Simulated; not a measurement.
# F12Sb2Ba, a composed functional: a self-consistent calculation at fixed positions

Program: an electronic-structure code (development build), plane waves with its own PAW datasets. The cell is strained, with displaced atoms. It was generated, and needn't be a real material.

## Input

Lengths are in Å, energies in eV and positions fractional. Keys for the starting density, mixing and convergence are left out.

```yaml
crystal:
  lattice:
    - [5.027377, -0.13931, -0.079552]
    - [-2.459493, 4.401256, 0.112062]
    - [-1.616249, -2.893228, 7.86033]
  atoms:
    - { symbol: F, position: [0.305669, 0.859734, 0.520108] }
    - { symbol: Sb, position: [0.899182, 0.622066, 0.399252] }
    - { symbol: Sb, position: [0.568372, 0.260203, 0.891826] }
    - { symbol: F, position: [0.176335, 0.021531, 0.771108] }
    - { symbol: F, position: [0.789137, 0.83991, 0.516254] }
    - { symbol: F, position: [0.475563, 0.496374, 0.016453] }
    - { symbol: F, position: [0.627386, 0.483645, 0.769989] }
    - { symbol: F, position: [0.69401, 0.028985, 0.772018] }
    - { symbol: F, position: [0.008302, 0.393456, 0.263759] }
    - { symbol: F, position: [0.496957, 0.374382, 0.266568] }
    - { symbol: F, position: [0.513572, 0.035373, 0.020284] }
    - { symbol: F, position: [0.955985, 0.831897, 0.270008] }
    - { symbol: F, position: [0.980949, 0.51313, 0.016155] }
    - { symbol: Ba, position: [0.992995, 0.000236, 0.998914] }
    - { symbol: F, position: [0.843294, 0.414772, 0.515294] }
kpoints:
  mp_grid: { grid: [5, 5, 3], shift: [0.0, 0.5, 0.0] }
magnetization:
  spin_polarized: false
scf:
  occupations: { method: gaussian, width: 0.0572 }
  lower_state_search: "off"
hamiltonian:
  pseudopotentials: { kind: paw }
  xc: { exchange: { rpw86: 0.58, rpbe: 0.42 }, correlation: pbe }
basis:
  ecutwfc: 420
```

## Result

- Free energy: -28762.9888 eV per cell, -1917.5326 eV per atom (its zero depends on the PAW datasets)
- Energy extrapolated to zero smearing: -28762.9888 eV per cell
- Valence electrons: 124
- k-points at the start of the run: 38
- Spin: not polarised

Electrons near each atom are the smooth valence density's integral over a sphere (radii in Å: F 0.96, Sb 1.40, Ba 1.40). The spheres may overlap, only waves up to 11 Å⁻¹ are summed, and the values aren't ionic charges.

| Atom | Electrons |
|---|---|
| F 1 | 6.95 |
| Sb 2 | 18.50 |
| Sb 3 | 17.82 |
| F 4 | 7.03 |
| F 5 | 6.93 |
| F 6 | 6.95 |
| F 7 | 7.03 |
| F 8 | 6.87 |
| F 9 | 6.87 |
| F 10 | 6.96 |
| F 11 | 6.99 |
| F 12 | 7.04 |
| F 13 | 6.95 |
| Ba 14 | 7.74 |
| F 15 | 7.16 |

Long-wave Fourier components of the smooth valence density, as the integral over the cell of the density times exp(-iG·r), in electrons:

| h k l | d, Å | Re | Im |
|---|---|---|---|
| 0 0 1 | 7.882 | 8.07 | 0.27 |
| 1 -1 0 | 4.379 | -3.24 | -34.2 |
| 0 1 -1 | 4.253 | -5.44 | -39.9 |
| 1 0 -1 | 4.249 | -16.2 | 13.9 |
| 0 1 0 | 4.081 | -7.36 | -2.81 |
| 1 0 0 | 4.061 | 3.32 | 22.5 |
| 0 0 2 | 3.941 | 10.8 | 20.8 |
| 1 -1 -1 | 3.841 | 2.81 | 3.63 |
| 1 -1 1 | 3.815 | 3.30 | 1.24 |
| 1 0 -2 | 3.485 | 9.94 | 2.40 |
| 0 1 -2 | 3.477 | -6.78 | 16.6 |
| 0 1 1 | 3.211 | 10.9 | -4.19 |
| 1 0 1 | 3.193 | -20.2 | -22.8 |
| 1 -1 -2 | 2.941 | -31.9 | 0.08 |

This state isn't known to be the ground state.
